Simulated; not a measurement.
# RhOs4, a composed functional: a self-consistent calculation at fixed positions

Program: an electronic-structure code (development build), plane waves with its own PAW datasets. The cell is a known structure type with other elements put in, at an estimated volume. It was generated, and needn't be a real material.

## Input

Lengths are in Å, energies in eV and positions fractional. Keys for the starting density, mixing and convergence are left out.

```yaml
crystal:
  lattice:
    - [-2.563664, 2.563664, 2.563664]
    - [2.563664, -2.563664, 2.563664]
    - [2.563664, 2.563664, -2.563664]
  atoms:
    - { symbol: Rh, position: [0.0, 0.0, 0.0] }
    - { symbol: Os, position: [0.5, 0.5, 0.5] }
    - { symbol: Os, position: [0.5, 0.0, 0.0] }
    - { symbol: Os, position: [0.0, 0.0, 0.5] }
    - { symbol: Os, position: [0.0, 0.5, 0.0] }
kpoints:
  mp_grid: { grid: [5, 5, 5], shift: [0.5, 0.5, 0.5] }
magnetization:
  spin_polarized: false
scf:
  occupations: { method: cold, width: 0.1304 }
  lower_state_search: "off"
hamiltonian:
  pseudopotentials: { kind: paw }
  xc: { exchange: r2scan, correlation: pbesol }
basis:
  ecutwfc: 500
```

## Result

- Free energy: -52049.2365 eV per cell, -10409.8473 eV per atom (its zero depends on the PAW datasets)
- Energy extrapolated to zero smearing: -52049.2384 eV per cell
- Valence electrons: 81
- k-points at the start of the run: 10
- Spin: not polarised

Electrons near each atom are the smooth valence density's integral over a sphere (radii in Å: Rh 1.40, Os 1.40). The spheres may overlap, only waves up to 11 Å⁻¹ are summed, and the values aren't ionic charges.

| Atom | Electrons |
|---|---|
| Rh 1 | 19.15 |
| Os 2 | 15.84 |
| Os 3 | 15.84 |
| Os 4 | 15.84 |
| Os 5 | 15.84 |

Long-wave Fourier components of the smooth valence density, as its integral over the cell times exp(-iG·r), in electrons:

| h k l | d, Å | Re | Im |
|---|---|---|---|
| 0 0 1 | 3.626 | 12.2 | 0.00 |
| 0 1 0 | 3.626 | 12.2 | 0.00 |
| 0 1 -1 | 3.626 | 12.2 | 0.00 |
| 1 0 0 | 3.626 | 12.2 | 0.00 |
| 1 0 -1 | 3.626 | 12.2 | 0.00 |
| 1 -1 0 | 3.626 | 12.2 | 0.00 |
| 1 1 -1 | 2.564 | -21.2 | 0.00 |
| 1 -1 1 | 2.564 | -21.2 | 0.00 |
| 1 -1 -1 | 2.564 | -21.2 | 0.00 |
| 0 1 1 | 2.093 | 7.15 | 0.00 |
| 0 1 -2 | 2.093 | 7.15 | 0.00 |
| 1 0 1 | 2.093 | 7.15 | 0.00 |
| 1 0 -2 | 2.093 | 7.15 | 0.00 |
| 1 -2 0 | 2.093 | 7.15 | 0.00 |

This state isn't known to be the ground state.
